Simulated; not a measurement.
# In2Sb4S8Br2, r2SCAN: a self-consistent calculation at fixed positions

Program: an electronic-structure code (development build), plane waves with its own PAW datasets. The cell is a known structure type with other elements put in, at an estimated volume, with no exact symmetry. It was generated, and needn't be a real material.

## Input

Lengths are in Å, energies in eV and positions fractional. Keys for the starting density, mixing and convergence are left out.

```yaml
crystal:
  lattice:
    - [-0.00901629, 3.85086719, -0.00970179]
    - [10.08822182, -1.9489552, 0.03238164]
    - [-4.44270872, 1.96127498, -10.07024064]
  atoms:
    - { symbol: In, position: [0.297061, 0.114814, 0.430308] }
    - { symbol: In, position: [0.696042, 0.909936, 0.570082] }
    - { symbol: Sb, position: [0.039783, 0.316872, 0.227109] }
    - { symbol: Sb, position: [0.941555, 0.682944, 0.781224] }
    - { symbol: Sb, position: [0.697461, 0.31118, 0.913516] }
    - { symbol: Sb, position: [0.340184, 0.671396, 0.074058] }
    - { symbol: S, position: [0.209352, 0.075047, 0.662169] }
    - { symbol: S, position: [0.75968, 0.91379, 0.348042] }
    - { symbol: S, position: [0.305497, 0.504639, 0.874634] }
    - { symbol: S, position: [0.669788, 0.483775, 0.124589] }
    - { symbol: S, position: [0.082109, 0.16284, 0.973274] }
    - { symbol: S, position: [0.907282, 0.816305, 0.014091] }
    - { symbol: S, position: [0.495213, 0.156539, 0.230116] }
    - { symbol: S, position: [0.516868, 0.875402, 0.786815] }
    - { symbol: Br, position: [0.884182, 0.303584, 0.506628] }
    - { symbol: Br, position: [0.098445, 0.67314, 0.473221] }
kpoints:
  mp_grid: { grid: [5, 2, 2], shift: [0.0, 0.5, 0.0] }
magnetization:
  spin_polarized: false
scf:
  occupations: { method: cold, width: 0.0238 }
  lower_state_search: "off"
hamiltonian:
  pseudopotentials: { kind: paw }
  xc: r2scan
basis:
  ecutwfc: 500
```

## Result

- Free energy: -50058.5616 eV per cell, -3128.6601 eV per atom (its zero depends on the PAW datasets)
- Energy extrapolated to zero smearing: -50058.5616 eV per cell
- Valence electrons: 148
- k-points at the start of the run: 10
- Spin: not polarised

Electrons near each atom are the smooth valence density's integral over a sphere (radii in Å: In 1.40, Sb 1.40, S 1.32, Br 1.40). The spheres may overlap, only waves up to 11 Å⁻¹ are summed, and the values aren't ionic charges.

| Atom | Electrons |
|---|---|
| In 1 | 11.48 |
| In 2 | 11.50 |
| Sb 3 | 12.95 |
| Sb 4 | 12.93 |
| Sb 5 | 13.06 |
| Sb 6 | 13.19 |
| S 7 | 5.40 |
| S 8 | 5.33 |
| S 9 | 5.56 |
| S 10 | 5.45 |
| S 11 | 5.25 |
| S 12 | 5.39 |
| S 13 | 5.45 |
| S 14 | 5.23 |
| Br 15 | 6.22 |
| Br 16 | 6.09 |

Long-wave Fourier components of the smooth valence density, as its integral over the cell times exp(-iG·r), in electrons:

| h k l | d, Å | Re | Im |
|---|---|---|---|
| 0 0 1 | 10.053 | 9.17 | 0.59 |
| 0 1 0 | 9.216 | 1.74 | -2.83 |
| 0 1 -1 | 8.802 | -10.5 | -0.20 |
| 0 1 1 | 5.732 | -46.7 | 4.32 |
| 0 1 -2 | 5.437 | -7.85 | 1.62 |
| 0 2 -1 | 5.034 | -15.0 | -2.92 |
| 0 0 2 | 5.027 | 10.1 | 5.21 |
| 0 2 0 | 4.608 | -24.2 | -2.88 |
| 0 2 -2 | 4.401 | -1.01 | 1.93 |
| 0 1 2 | 3.810 | 18.0 | 1.21 |
| 1 -1 1 | 3.767 | 9.07 | 0.21 |
| 1 0 0 | 3.757 | 8.62 | 2.72 |
| 0 2 1 | 3.663 | -14.2 | 1.47 |
| 0 1 -3 | 3.663 | -18.9 | 0.02 |

This state isn't known to be the ground state.
